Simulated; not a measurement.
# Fe4Cr4P4, PBE: a self-consistent calculation at fixed positions

Program: an electronic-structure code (development build), plane waves with its own PAW datasets. The cell is strained, with displaced atoms. It was generated, and needn't be a real material.

## Input

Lengths are in Å, energies in eV and positions fractional. Keys for the starting density, mixing and convergence are left out.

```yaml
crystal:
  lattice:
    - [5.870249, 0.049417, -0.07165]
    - [0.030236, 3.602658, 0.076251]
    - [-0.081783, 0.142248, 6.678497]
  atoms:
    - { symbol: Fe, position: [0.148731, 0.245451, 0.557964] }
    - { symbol: Fe, position: [0.355435, 0.769372, 0.059057] }
    - { symbol: Fe, position: [0.646516, 0.270772, 0.94295] }
    - { symbol: Fe, position: [0.856915, 0.765349, 0.442329] }
    - { symbol: Cr, position: [0.030233, 0.253747, 0.170517] }
    - { symbol: Cr, position: [0.472072, 0.73275, 0.687469] }
    - { symbol: Cr, position: [0.512846, 0.276797, 0.330337] }
    - { symbol: Cr, position: [0.960624, 0.781118, 0.834825] }
    - { symbol: P, position: [0.766135, 0.23533, 0.635282] }
    - { symbol: P, position: [0.7368, 0.765948, 0.110191] }
    - { symbol: P, position: [0.268403, 0.250686, 0.879227] }
    - { symbol: P, position: [0.224174, 0.764202, 0.379583] }
kpoints:
  mp_grid: { grid: [3, 5, 3], shift: [0.5, 0.5, 0.5] }
magnetization:
  spin_polarized: false
scf:
  occupations: { method: fermi_dirac }
  lower_state_search: "off"
hamiltonian:
  pseudopotentials: { kind: paw }
  xc: pbe
basis:
  ecutwfc: 420
```

## Result

- Free energy: -34461.2385 eV per cell, -2871.7699 eV per atom (its zero depends on the PAW datasets)
- Energy extrapolated to zero smearing: -34460.9842 eV per cell
- Valence electrons: 140
- k-points at the start of the run: 23
- Spin: not polarised

Electrons near each atom are the smooth valence density's integral over a sphere (radii in Å: Fe 1.40, Cr 1.40, P 1.39). The spheres may overlap, only waves up to 11 Å⁻¹ are summed, and the values aren't ionic charges.

| Atom | Electrons |
|---|---|
| Fe 1 | 16.53 |
| Fe 2 | 16.58 |
| Fe 3 | 16.74 |
| Fe 4 | 16.41 |
| Cr 5 | 13.58 |
| Cr 6 | 13.57 |
| Cr 7 | 13.45 |
| Cr 8 | 13.70 |
| P 9 | 5.35 |
| P 10 | 5.47 |
| P 11 | 5.45 |
| P 12 | 5.44 |

Long-wave Fourier components of the smooth valence density, as its integral over the cell times exp(-iG·r), in electrons:

| h k l | d, Å | Re | Im |
|---|---|---|---|
| 0 0 1 | 6.672 | 1.97 | 0.73 |
| 1 0 0 | 5.868 | -0.16 | -0.63 |
| 1 0 -1 | 4.462 | -9.11 | 2.40 |
| 1 0 1 | 4.353 | -13.1 | 0.56 |
| 0 1 0 | 3.600 | 1.09 | -0.16 |
| 0 0 2 | 3.336 | 14.1 | 1.55 |
| 0 1 1 | 3.226 | -11.3 | 1.92 |
| 0 1 -1 | 3.113 | 12.2 | 0.26 |
| 1 1 0 | 3.093 | 3.39 | -0.85 |
| 1 -1 0 | 3.045 | 7.02 | -1.07 |
| 2 0 0 | 2.934 | 16.3 | 2.89 |
| 1 0 -2 | 2.932 | 24.6 | 1.26 |
| 1 0 2 | 2.870 | -20.5 | -0.14 |
| 1 1 1 | 2.832 | 24.8 | -1.47 |

This state isn't known to be the ground state.
